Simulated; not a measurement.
# Na4S2F6, PBE: a self-consistent calculation at fixed positions

Program: an electronic-structure code (development build), plane waves with its own PAW datasets. The cell is a known structure type with other elements put in, at an estimated volume. It was generated, and needn't be a real material.

## Input

Lengths are in Å, energies in eV and positions fractional. Keys for the starting density, mixing and convergence are left out.

```yaml
crystal:
  lattice:
    - [2.811349, 4.869395, 0.0]
    - [-2.811349, 4.869395, 0.0]
    - [0.0, 0.0, 6.337807]
  atoms:
    - { symbol: Na, position: [0.0, 0.0, 0.0] }
    - { symbol: Na, position: [0.0, 0.0, 0.5] }
    - { symbol: Na, position: [0.3333, 0.3334, 0.6667] }
    - { symbol: Na, position: [0.6667, 0.6666, 0.3333] }
    - { symbol: S, position: [0.3333, 0.3334, 0.1667] }
    - { symbol: S, position: [0.6667, 0.6666, 0.8333] }
    - { symbol: F, position: [0.139, 0.264, 0.25] }
    - { symbol: F, position: [0.597, 0.139, 0.25] }
    - { symbol: F, position: [0.264, 0.597, 0.25] }
    - { symbol: F, position: [0.861, 0.736, 0.75] }
    - { symbol: F, position: [0.403, 0.861, 0.75] }
    - { symbol: F, position: [0.736, 0.403, 0.75] }
kpoints:
  mp_grid: { grid: [4, 4, 3], shift: [0.0, 0.0, 0.5] }
magnetization:
  spin_polarized: false
scf:
  occupations: { method: fermi_dirac }
  lower_state_search: "off"
hamiltonian:
  pseudopotentials: { kind: paw }
  xc: pbe
basis:
  ecutwfc: 420
```

## Result

- Free energy: -12578.1310 eV per cell, -1048.1776 eV per atom (its zero depends on the PAW datasets)
- Energy extrapolated to zero smearing: -12578.0507 eV per cell
- Valence electrons: 90
- k-points at the start of the run: 26
- Spin: not polarised

Electrons near each atom are the smooth valence density's integral over a sphere (radii in Å: Na 1.40, S 1.32, F 0.96). The spheres may overlap, only waves up to 11 Å⁻¹ are summed, and the values aren't ionic charges.

| Atom | Electrons |
|---|---|
| Na 1 | 8.35 |
| Na 2 | 8.38 |
| Na 3 | 8.35 |
| Na 4 | 8.35 |
| S 5 | 10.27 |
| S 6 | 10.27 |
| F 7 | 6.99 |
| F 8 | 6.99 |
| F 9 | 6.99 |
| F 10 | 6.99 |
| F 11 | 6.99 |
| F 12 | 6.99 |

Long-wave Fourier components of the smooth valence density, as its integral over the cell times exp(-iG·r), in electrons:

| h k l | d, Å | Re | Im |
|---|---|---|---|
| 0 0 1 | 6.338 | -3.16 | 0.00 |
| 0 1 0 | 4.869 | 0.20 | 0.00 |
| 1 0 0 | 4.869 | 0.21 | 0.00 |
| 1 1 0 | 4.869 | 0.21 | 0.00 |
| 0 1 1 | 3.861 | -6.23 | 0.00 |
| 0 1 -1 | 3.861 | 9.79 | 0.00 |
| 1 0 1 | 3.861 | -6.23 | 0.00 |
| 1 0 -1 | 3.861 | 9.79 | 0.00 |
| 1 1 1 | 3.861 | 9.79 | 0.00 |
| 1 1 -1 | 3.861 | -6.23 | 0.00 |
| 0 0 2 | 3.169 | -27.6 | 0.00 |
| 1 -1 0 | 2.811 | 22.4 | 0.00 |
| 1 2 0 | 2.811 | 22.4 | 0.00 |
| 2 1 0 | 2.811 | 22.4 | 0.00 |

This state isn't known to be the ground state.
